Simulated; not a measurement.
# F3Ca3Si, a composed functional: a self-consistent calculation at fixed positions

Program: an electronic-structure code (development build), plane waves with its own PAW datasets. The cell is a known structure type with other elements put in, at an estimated volume. It was generated, and needn't be a real material.

## Input

Lengths are in Å, energies in eV and positions fractional. Keys for the starting density, mixing and convergence are left out.

```yaml
crystal:
  lattice:
    - [3.751796, 0.0, 0.0]
    - [0.0, 3.751796, 0.0]
    - [0.0, 0.0, 8.681962]
  atoms:
    - { symbol: F, position: [0.0, 0.0, 0.3354] }
    - { symbol: F, position: [0.0, 0.0, 0.6646] }
    - { symbol: Ca, position: [0.5, 0.5, 0.2778] }
    - { symbol: Ca, position: [0.5, 0.5, 0.7222] }
    - { symbol: F, position: [0.5, 0.5, 0.0] }
    - { symbol: Ca, position: [0.0, 0.0, 0.0] }
    - { symbol: Si, position: [0.0, 0.0, 0.5] }
kpoints:
  mp_grid: { grid: [5, 5, 2], shift: [0.5, 0.5, 0.0] }
magnetization:
  spin_polarized: false
scf:
  occupations: { method: gaussian, width: 0.1508 }
  lower_state_search: "off"
hamiltonian:
  pseudopotentials: { kind: paw }
  xc: { exchange: { b88: 0.34, slater: 0.66 }, correlation: lda }
basis:
  ecutwfc: 420
```

## Result

- Free energy: -8419.3059 eV per cell, -1202.7580 eV per atom (its zero depends on the PAW datasets)
- Energy extrapolated to zero smearing: -8419.2617 eV per cell
- Valence electrons: 55
- k-points at the start of the run: 12
- Spin: not polarised

Electrons near each atom are the smooth valence density's integral over a sphere (radii in Å: F 0.96, Ca 1.40, Si 1.40). The spheres may overlap, only waves up to 11 Å⁻¹ are summed, and the values aren't ionic charges.

| Atom | Electrons |
|---|---|
| F 1 | 6.94 |
| F 2 | 6.94 |
| Ca 3 | 8.52 |
| Ca 4 | 8.52 |
| F 5 | 6.68 |
| Ca 6 | 8.52 |
| Si 7 | 7.98 |

Long-wave Fourier components of the smooth valence density, as its integral over the cell times exp(-iG·r), in electrons:

| h k l | d, Å | Re | Im |
|---|---|---|---|
| 0 0 1 | 8.682 | 2.34 | 0.00 |
| 0 0 2 | 4.341 | -3.58 | 0.00 |
| 0 1 0 | 3.752 | 0.82 | 0.00 |
| 1 0 0 | 3.752 | 0.82 | 0.00 |
| 0 1 1 | 3.444 | -4.61 | 0.00 |
| 0 1 -1 | 3.444 | -4.61 | 0.00 |
| 1 0 1 | 3.444 | -4.61 | 0.00 |
| 1 0 -1 | 3.444 | -4.61 | 0.00 |
| 0 0 3 | 2.894 | 25.4 | 0.00 |
| 0 1 2 | 2.839 | 5.99 | 0.00 |
| 0 1 -2 | 2.839 | 5.99 | 0.00 |
| 1 0 2 | 2.839 | 5.99 | 0.00 |
| 1 0 -2 | 2.839 | 5.99 | 0.00 |
| 1 1 0 | 2.653 | 30.8 | 0.00 |

This state isn't known to be the ground state.
